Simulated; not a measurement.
# FeBr2, PBE: a self-consistent calculation at fixed positions

Program: an electronic-structure code (development build), plane waves with its own PAW datasets. The cell is a known structure type with other elements put in, at an estimated volume. It was generated, and needn't be a real material.

## Input

Lengths are in Å, energies in eV and positions fractional. Keys for the starting density, mixing and convergence are left out.

```yaml
crystal:
  lattice:
    - [3.804552, 0.0, 0.0]
    - [-1.902276, 3.294841, 0.0]
    - [-1.902276, 1.09828, 5.751297]
  atoms:
    - { symbol: Fe, position: [0.0, 0.0, 0.0] }
    - { symbol: Br, position: [0.25, 0.75, 0.75] }
    - { symbol: Br, position: [0.75, 0.25, 0.25] }
kpoints:
  mp_grid: { grid: [6, 6, 3], shift: [0.5, 0.5, 0.0] }
magnetization:
  spin_polarized: false
scf:
  occupations: { method: gaussian, width: 0.0666 }
  lower_state_search: "off"
hamiltonian:
  pseudopotentials: { kind: paw }
  xc: pbe
basis:
  ecutwfc: 420
```

## Result

- Free energy: -10046.8545 eV per cell, -3348.9515 eV per atom (its zero depends on the PAW datasets)
- Energy extrapolated to zero smearing: -10046.8545 eV per cell
- Valence electrons: 30
- k-points at the start of the run: 33
- Spin: not polarised

Electrons near each atom are the smooth valence density's integral over a sphere (radii in Å: Fe 1.40, Br 1.40). The spheres may overlap, only waves up to 11 Å⁻¹ are summed, and the values aren't ionic charges.

| Atom | Electrons |
|---|---|
| Fe 1 | 15.26 |
| Br 2 | 6.03 |
| Br 3 | 6.03 |

Long-wave Fourier components of the smooth valence density, as the integral over the cell of the density times exp(-iG·r), in electrons:

| h k l | d, Å | Re | Im |
|---|---|---|---|
| 0 0 1 | 5.751 | 14.4 | 0.00 |
| 1 0 0 | 3.236 | 11.9 | 0.00 |
| 0 1 0 | 3.236 | 11.9 | 0.00 |
| 1 -1 -1 | 3.236 | 11.9 | 0.00 |
| 1 0 -1 | 3.078 | 5.64 | 0.00 |
| 0 1 1 | 3.078 | 5.64 | 0.00 |
| 1 -1 0 | 3.078 | 5.64 | 0.00 |
| 0 0 2 | 2.876 | 5.97 | 0.00 |
| 1 0 1 | 2.618 | 14.6 | 0.00 |
| 1 -1 -2 | 2.618 | 14.6 | 0.00 |
| 0 1 -1 | 2.618 | 14.6 | 0.00 |
| 1 0 -2 | 2.383 | 9.78 | 0.00 |
| 1 -1 1 | 2.383 | 9.78 | 0.00 |
| 0 1 2 | 2.383 | 9.78 | 0.00 |

This state isn't known to be the ground state. Spin polarisation was switched off, and a magnetic state may lie much lower.
